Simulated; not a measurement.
# Rb2F6V2, r2SCAN: a self-consistent calculation at fixed positions

Program: an electronic-structure code (development build), plane waves with its own PAW datasets. The cell matches entry 4344528 of the Crystallography Open Database, at 1.026 times its volume per atom.

## Input

Lengths are in Å, energies in eV and positions fractional. Keys for the starting density, mixing and convergence are left out.

```yaml
crystal:
  lattice:
    - [4.21756621, 4.21756621, 0.0]
    - [4.21756621, -4.21756621, 0.0]
    - [0.0, 0.0, 4.21756621]
  atoms:
    - { symbol: Rb, position: [0.0, 0.0, 0.0], spin: 0.0 }
    - { symbol: Rb, position: [0.5, 0.5, 0.0], spin: 0.0 }
    - { symbol: F, position: [0.0, 0.5, 0.0], spin: 0.0 }
    - { symbol: F, position: [0.5, 0.0, 0.0], spin: 0.0 }
    - { symbol: F, position: [0.25, 0.75, 0.5], spin: 0.0 }
    - { symbol: F, position: [0.75, 0.25, 0.5], spin: 0.0 }
    - { symbol: F, position: [0.25, 0.25, 0.5], spin: 0.0 }
    - { symbol: F, position: [0.75, 0.75, 0.5], spin: 0.0 }
    - { symbol: V, position: [0.0, 0.5, 0.5], spin: 2.0 }
    - { symbol: V, position: [0.5, 0.0, 0.5], spin: -2.0 }
kpoints:
  mp_grid: { grid: [3, 3, 4], shift: [0.0, 0.0, 0.0] }
magnetization:
  spin_polarized: true
scf:
  occupations: { method: cold, width: 0.0687 }
hamiltonian:
  pseudopotentials: { kind: paw }
  xc: r2scan
basis:
  ecutwfc: 500
```

## Result

- Free energy: -17262.1669 eV per cell, -1726.2167 eV per atom (its zero depends on the PAW datasets)
- Energy extrapolated to zero smearing: -17262.1669 eV per cell
- Valence electrons: 86
- k-points at the start of the run: 9
- Spin: collinear
- Total spin moment of the cell: about 0.0 μB

Electrons near each atom are the smooth valence density's integral over a sphere (radii in Å: Rb 1.40, F 0.96, V 1.40). The spheres may overlap, only waves up to 11 Å⁻¹ are summed, and the values aren't ionic charges. The spin moments are the program's own, from other spheres that don't overlap.

| Atom | Electrons | Spin moment, μB |
|---|---|---|
| Rb 1 | 7.47 | 0.00 |
| Rb 2 | 7.47 | 0.00 |
| F 3 | 6.75 | 0.03 |
| F 4 | 6.75 | -0.03 |
| F 5 | 6.75 | 0.00 |
| F 6 | 6.75 | 0.00 |
| F 7 | 6.75 | 0.00 |
| F 8 | 6.75 | 0.00 |
| V 9 | 12.13 | 2.29 |
| V 10 | 12.13 | -2.29 |

Long-wave Fourier components of the smooth valence density, as its integral over the cell times exp(-iG·r), in electrons:

| h k l | d, Å | Re | Im |
|---|---|---|---|
| 0 0 1 | 4.218 | -20.9 | 0.00 |
| 1 1 0 | 4.218 | -20.9 | 0.00 |
| 1 -1 0 | 4.218 | -20.9 | 0.00 |
| 0 2 0 | 2.982 | 13.9 | 0.00 |
| 1 1 1 | 2.982 | 13.9 | 0.00 |
| 1 1 -1 | 2.982 | 13.9 | 0.00 |
| 1 -1 1 | 2.982 | 13.9 | 0.00 |
| 1 -1 -1 | 2.982 | 13.9 | 0.00 |
| 2 0 0 | 2.982 | 13.9 | 0.00 |
| 0 2 1 | 2.435 | 20.6 | 0.00 |
| 0 2 -1 | 2.435 | 20.6 | 0.00 |
| 2 0 1 | 2.435 | 20.6 | 0.00 |
| 2 0 -1 | 2.435 | 20.6 | 0.00 |
| 0 0 2 | 2.109 | 42.1 | 0.00 |

This state isn't known to be the ground state.
